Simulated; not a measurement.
# CaSm, HSE06: a self-consistent calculation at fixed positions

Program: an electronic-structure code (development build), plane waves with its own PAW datasets. The cell is a known structure type with other elements put in, at an estimated volume. It was generated, and needn't be a real material.

## Input

Lengths are in Å, energies in eV and positions fractional. Keys for the starting density, mixing and convergence are left out.

```yaml
crystal:
  lattice:
    - [0.0, 3.074062, 3.074062]
    - [3.074062, 0.0, 3.074062]
    - [3.074062, 3.074062, 0.0]
  atoms:
    - { symbol: Ca, position: [0.0, 0.0, 0.0], spin: 0.0 }
    - { symbol: Sm, position: [0.5, 0.5, 0.5], spin: 5.0 }
kpoints:
  mp_grid: { grid: [3, 3, 3], shift: [0, 0, 0] }
magnetization:
  spin_polarized: true
scf:
  occupations: { method: fermi_dirac }
hamiltonian:
  pseudopotentials: { kind: paw }
  xc: hse06
basis:
  ecutwfc: 420
```

## Result

The hybrid ran on the mesh above. Its free energy and density were then corrected to a 5×5×5 mesh, by adding the change that a PBE run showed between the two meshes.

- Free energy: -10062.4514 eV per cell, -5031.2257 eV per atom (its zero depends on the PAW datasets)
- Valence electrons: 26
- k-points at the start of the run: 4
- Spin: collinear
- Total spin moment of the cell: about 6.2 μB

Electrons near each atom are the smooth valence density's integral over a sphere (radii in Å: Ca 1.40, Sm 1.40). The spheres may overlap, only waves up to 11 Å⁻¹ are summed, and the values aren't ionic charges. The spin moments are the program's own, from other spheres that don't overlap.

| Atom | Electrons | Spin moment, μB |
|---|---|---|
| Ca 1 | 8.60 | 0.21 |
| Sm 2 | 13.94 | 6.04 |

Long-wave Fourier components of the smooth valence density, as its integral over the cell times exp(-iG·r), in electrons:

| h k l | d, Å | Re | Im |
|---|---|---|---|
| 0 0 1 | 3.550 | -3.81 | 0.00 |
| 0 1 0 | 3.550 | -3.81 | 0.00 |
| 1 0 0 | 3.550 | -3.81 | 0.00 |
| 1 1 1 | 3.550 | -3.81 | 0.00 |
| 0 1 1 | 3.074 | 14.5 | 0.00 |
| 1 0 1 | 3.074 | 14.5 | 0.00 |
| 1 1 0 | 3.074 | 14.5 | 0.00 |
| 1 -1 0 | 2.174 | 10.2 | 0.00 |
| 0 1 -1 | 2.174 | 10.2 | 0.00 |
| 1 0 -1 | 2.174 | 10.2 | 0.00 |
| 1 1 2 | 2.174 | 10.2 | 0.00 |
| 1 2 1 | 2.174 | 10.2 | 0.00 |
| 2 1 1 | 2.174 | 10.2 | 0.00 |
| 1 -1 1 | 1.854 | -1.39 | 0.00 |

This state isn't known to be the ground state. A hybrid can settle in a wrong state on a partly filled d or f shell, so these values are doubtful.
